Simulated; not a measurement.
# Rb2Br6Mn2, PBE: a self-consistent calculation at fixed positions

Program: an electronic-structure code (development build), plane waves with its own PAW datasets. The cell matches entry 1532234 of the Crystallography Open Database, at 1.008 times its volume per atom.

## Input

Lengths are in Å, energies in eV and positions fractional. Keys for the starting density, mixing and convergence are left out.

```yaml
crystal:
  lattice:
    - [3.74121, 6.479964, 0.0]
    - [-3.74121, 6.479964, 0.0]
    - [0.0, 0.0, 6.560905]
  atoms:
    - { symbol: Rb, position: [0.3333, 0.3334, 0.75] }
    - { symbol: Rb, position: [0.6666, 0.6667, 0.25] }
    - { symbol: Br, position: [0.16, 0.16, 0.25] }
    - { symbol: Br, position: [0.84, 0.32, 0.75] }
    - { symbol: Br, position: [0.68, 0.16, 0.25] }
    - { symbol: Br, position: [0.84, 0.84, 0.75] }
    - { symbol: Br, position: [0.16, 0.68, 0.25] }
    - { symbol: Br, position: [0.32, 0.84, 0.75] }
    - { symbol: Mn, position: [0.0, 0.0, 0.0] }
    - { symbol: Mn, position: [0.0, 0.0, 0.5] }
kpoints:
  mp_grid: { grid: [3, 3, 3], shift: [0.0, 0.0, 0.0] }
magnetization:
  spin_polarized: false
scf:
  occupations: { method: fermi_dirac }
  lower_state_search: "off"
hamiltonian:
  pseudopotentials: { kind: paw }
  xc: pbe
basis:
  ecutwfc: 420
```

## Result

- Free energy: -31038.8725 eV per cell, -3103.8872 eV per atom (its zero depends on the PAW datasets)
- Energy extrapolated to zero smearing: -31038.6726 eV per cell
- Valence electrons: 90
- k-points at the start of the run: 8
- Spin: not polarised

Electrons near each atom are the smooth valence density's integral over a sphere (radii in Å: Rb 1.40, Br 1.40, Mn 1.40). The spheres may overlap, only waves up to 11 Å⁻¹ are summed, and the values aren't ionic charges.

| Atom | Electrons |
|---|---|
| Rb 1 | 7.42 |
| Rb 2 | 7.42 |
| Br 3 | 6.07 |
| Br 4 | 6.07 |
| Br 5 | 6.07 |
| Br 6 | 6.07 |
| Br 7 | 6.07 |
| Br 8 | 6.07 |
| Mn 9 | 14.11 |
| Mn 10 | 14.11 |

Long-wave Fourier components of the smooth valence density, as its integral over the cell times exp(-iG·r), in electrons:

| h k l | d, Å | Re | Im |
|---|---|---|---|
| 0 1 0 | 6.480 | 27.6 | 0.00 |
| 1 0 0 | 6.480 | 27.6 | 0.00 |
| 1 1 0 | 6.480 | 27.6 | 0.00 |
| 0 1 1 | 4.610 | 3.03 | 0.00 |
| 0 1 -1 | 4.610 | -3.03 | 0.00 |
| 1 0 1 | 4.610 | 3.03 | 0.00 |
| 1 0 -1 | 4.610 | -3.03 | 0.00 |
| 1 1 1 | 4.610 | -3.03 | 0.00 |
| 1 1 -1 | 4.610 | 3.03 | 0.00 |
| 1 -1 0 | 3.741 | 25.7 | 0.01 |
| 1 2 0 | 3.741 | 25.7 | 0.00 |
| 2 1 0 | 3.741 | 25.7 | 0.00 |
| 0 0 2 | 3.280 | -7.60 | 0.00 |
| 0 2 0 | 3.240 | 7.39 | 0.00 |

This state isn't known to be the ground state.
